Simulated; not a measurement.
# CoAgF3, a composed functional: a self-consistent calculation at fixed positions

Program: an electronic-structure code (development build), plane waves with its own PAW datasets. The cell is a known structure type with other elements put in, at an estimated volume. It was generated, and needn't be a real material.

## Input

Lengths are in Å, energies in eV and positions fractional. Keys for the starting density, mixing and convergence are left out.

```yaml
crystal:
  lattice:
    - [3.848053, 0.0, 0.0]
    - [0.0, 3.848053, 0.0]
    - [0.0, 0.0, 3.848053]
  atoms:
    - { symbol: Co, position: [0.5, 0.5, 0.5], spin: 3.0 }
    - { symbol: Ag, position: [0.0, 0.0, 0.0] }
    - { symbol: F, position: [0.5, 0.5, 0.0] }
    - { symbol: F, position: [0.0, 0.5, 0.5] }
    - { symbol: F, position: [0.5, 0.0, 0.5] }
kpoints:
  mp_grid: { grid: [5, 5, 5], shift: [0, 0, 0] }
magnetization:
  spin_polarized: true
scf:
  occupations: { method: fermi_dirac, width: 0.0859 }
hamiltonian:
  pseudopotentials: { kind: paw }
  xc: { exchange: pbesol, correlation: pbesol, exx: { coeff: 0.351 } }
basis:
  ecutwfc: 420
```

## Result

- Free energy: -15069.1065 eV per cell, -3013.8213 eV per atom (its zero depends on the PAW datasets)
- Energy extrapolated to zero smearing: -15069.1065 eV per cell
- Valence electrons: 57
- k-points at the start of the run: 10
- Spin: collinear
- Total spin moment of the cell: about 3.0 μB

Electrons near each atom are the smooth valence density's integral over a sphere (radii in Å: Co 1.39, Ag 1.40, F 0.96). The spheres may overlap, only waves up to 11 Å⁻¹ are summed, and the values aren't ionic charges. The spin moments are the program's own, from other spheres that don't overlap.

| Atom | Electrons | Spin moment, μB |
|---|---|---|
| Co 1 | 17.32 | 2.62 |
| Ag 2 | 17.67 | 0.00 |
| F 3 | 6.81 | 0.06 |
| F 4 | 6.81 | 0.06 |
| F 5 | 6.81 | 0.06 |

Long-wave Fourier components of the smooth valence density, as its integral over the cell times exp(-iG·r), in electrons:

| h k l | d, Å | Re | Im |
|---|---|---|---|
| 0 0 1 | 3.848 | -5.23 | 0.00 |
| 0 1 0 | 3.848 | -5.23 | 0.00 |
| 1 0 0 | 3.848 | -5.23 | 0.00 |
| 0 1 1 | 2.721 | 18.5 | 0.00 |
| 0 1 -1 | 2.721 | 18.4 | 0.00 |
| 1 0 1 | 2.721 | 18.4 | 0.00 |
| 1 0 -1 | 2.721 | 18.5 | 0.00 |
| 1 1 0 | 2.721 | 18.4 | 0.00 |
| 1 -1 0 | 2.721 | 18.5 | 0.00 |
| 1 1 1 | 2.222 | 12.7 | 0.00 |
| 1 1 -1 | 2.222 | 12.7 | 0.00 |
| 1 -1 1 | 2.222 | 12.7 | 0.00 |
| 1 -1 -1 | 2.222 | 12.6 | 0.00 |
| 0 0 2 | 1.924 | 28.9 | 0.00 |

This state isn't known to be the ground state.
